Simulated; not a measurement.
# BO2SN2H3, PBE: a self-consistent calculation at fixed positions

Program: an electronic-structure code (development build), plane waves with its own PAW datasets. The system is an isolated atom, molecule or cluster in a periodic box.

## Input

Lengths are in Å, energies in eV and positions fractional. Keys for the starting density, mixing and convergence are left out.

```yaml
crystal:
  lattice:
    - [12.662273, 0.0, 0.0]
    - [0.0, 12.949919, 0.0]
    - [0.0, 0.0, 11.317326]
  atoms:
    - { symbol: B, position: [0.505204451, 0.504847242, 0.487258547] }
    - { symbol: O, position: [0.56693812, 0.420372271, 0.551869177] }
    - { symbol: S, position: [0.663310735, 0.385056751, 0.452192577] }
    - { symbol: "N", position: [0.488046731, 0.607276246, 0.55320096] }
    - { symbol: "N", position: [0.429547346, 0.670789347, 0.47371699] }
    - { symbol: O, position: [0.336689265, 0.661915575, 0.458068761] }
    - { symbol: H, position: [0.470983861, 0.491126965, 0.398162143] }
    - { symbol: H, position: [0.602242917, 0.329210653, 0.376701284] }
    - { symbol: H, position: [0.435236482, 0.59190542, 0.623298716] }
kpoints:
  mp_grid: { grid: [1, 1, 1], shift: [0.0, 0.0, 0.0] }
magnetization:
  spin_polarized: false
scf:
  occupations: { method: fermi_dirac }
  lower_state_search: "off"
hamiltonian:
  pseudopotentials: { kind: paw }
  xc: pbe
basis:
  ecutwfc: 420
```

## Result

- Free energy: -3003.8367 eV per cell, -333.7596 eV per atom (its zero depends on the PAW datasets)
- Energy extrapolated to zero smearing: -3003.8363 eV per cell
- Valence electrons: 34
- k-points at the start of the run: 1
- Spin: not polarised

Electrons near each atom are the smooth valence density's integral over a sphere (radii in Å: B 1.15, O 0.95, S 1.32, N 1.02, H 0.66). The spheres may overlap, only waves up to 11 Å⁻¹ are summed, and the values aren't ionic charges.

| Atom | Electrons |
|---|---|
| B 1 | 3.63 |
| O 2 | 5.73 |
| S 3 | 5.68 |
| N 4 | 5.38 |
| N 5 | 5.75 |
| O 6 | 5.97 |
| H 7 | 0.86 |
| H 8 | 0.75 |
| H 9 | 0.88 |

Long-wave Fourier components of the smooth valence density, as its integral over the cell times exp(-iG·r), in electrons:

| h k l | d, Å | Re | Im |
|---|---|---|---|
| 0 1 0 | 12.950 | -23.7 | 5.52 |
| 1 0 0 | 12.662 | -26.1 | -0.02 |
| 0 0 1 | 11.317 | -30.9 | -1.31 |
| 1 1 0 | 9.054 | 29.8 | -6.41 |
| 1 -1 0 | 9.054 | 7.62 | 3.08 |
| 0 1 1 | 8.522 | 21.6 | -5.38 |
| 0 1 -1 | 8.522 | 21.4 | -5.52 |
| 1 0 1 | 8.438 | 23.2 | 0.08 |
| 1 0 -1 | 8.438 | 24.2 | 0.58 |
| 1 1 1 | 7.070 | -26.9 | 4.83 |
| 1 1 -1 | 7.070 | -27.4 | 7.15 |
| 1 -1 1 | 7.070 | -6.69 | -0.43 |
| 1 -1 -1 | 7.070 | -6.88 | -6.04 |
| 0 2 0 | 6.475 | 2.81 | -3.64 |

This state isn't known to be the ground state.
